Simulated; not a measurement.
# Se4Ta2Pb2, r2SCAN: a self-consistent calculation at fixed positions

Program: an electronic-structure code (development build), plane waves with its own PAW datasets. The cell is a crystal's, with a point defect. It was generated, and needn't be a real material.

## Input

Lengths are in Å, energies in eV and positions fractional. Keys for the starting density, mixing and convergence are left out.

```yaml
crystal:
  lattice:
    - [5.111973, 2.890625, -0.054432]
    - [-1.772528, 3.009334, -0.006755]
    - [3.377458, -0.117964, 9.144795]
  atoms:
    - { symbol: Se, position: [0.399683, 0.270585, 0.507507] }
    - { symbol: Ta, position: [0.928328, 0.773472, 0.513407] }
    - { symbol: Ta, position: [0.38026, 0.693781, 0.319024] }
    - { symbol: Se, position: [0.840425, 0.128464, 0.321973] }
    - { symbol: Se, position: [0.150561, 0.830441, 0.688272] }
    - { symbol: Se, position: [0.645698, 0.300562, 0.684283] }
    - { symbol: Pb, position: [0.022273, 0.995925, 0.983876] }
    - { symbol: Pb, position: [0.490527, 0.479546, 0.978224] }
kpoints:
  mp_grid: { grid: [3, 5, 2], shift: [0.0, 0.5, 0.0] }
magnetization:
  spin_polarized: false
scf:
  occupations: { method: fermi_dirac }
  lower_state_search: "off"
hamiltonian:
  pseudopotentials: { kind: paw }
  xc: r2scan
basis:
  ecutwfc: 500
```

## Result

- Free energy: -65640.4490 eV per cell, -8205.0561 eV per atom (its zero depends on the PAW datasets)
- Energy extrapolated to zero smearing: -65640.3816 eV per cell
- Valence electrons: 118
- k-points at the start of the run: 16
- Spin: not polarised

Electrons near each atom are the smooth valence density's integral over a sphere (radii in Å: Se 1.40, Ta 1.40, Pb 1.40). The spheres may overlap, only waves up to 11 Å⁻¹ are summed, and the values aren't ionic charges.

| Atom | Electrons |
|---|---|
| Se 1 | 15.36 |
| Ta 2 | 11.29 |
| Ta 3 | 11.10 |
| Se 4 | 15.10 |
| Se 5 | 15.31 |
| Se 6 | 15.24 |
| Pb 7 | 11.99 |
| Pb 8 | 12.04 |

Long-wave Fourier components of the smooth valence density, as the integral over the cell of the density times exp(-iG·r), in electrons:

| h k l | d, Å | Re | Im |
|---|---|---|---|
| 0 0 1 | 9.167 | -25.0 | 8.35 |
| 1 0 0 | 5.622 | -2.37 | -1.56 |
| 1 0 1 | 5.561 | 6.98 | -1.12 |
| 0 0 2 | 4.584 | 9.75 | 0.58 |
| 1 0 -1 | 4.274 | -2.50 | 0.25 |
| 1 0 2 | 4.195 | -5.87 | -8.00 |
| 0 1 -1 | 3.433 | -2.15 | 7.89 |
| 0 1 0 | 3.428 | 7.33 | -7.25 |
| 1 0 -2 | 3.136 | -0.21 | -8.25 |
| 1 0 3 | 3.084 | 2.88 | 6.05 |
| 0 0 3 | 3.056 | 34.9 | 4.30 |
| 0 1 -2 | 3.037 | -5.77 | -6.30 |
| 0 1 1 | 3.026 | -3.35 | 1.56 |
| 1 -1 1 | 3.025 | 43.7 | 8.95 |

This state isn't known to be the ground state.
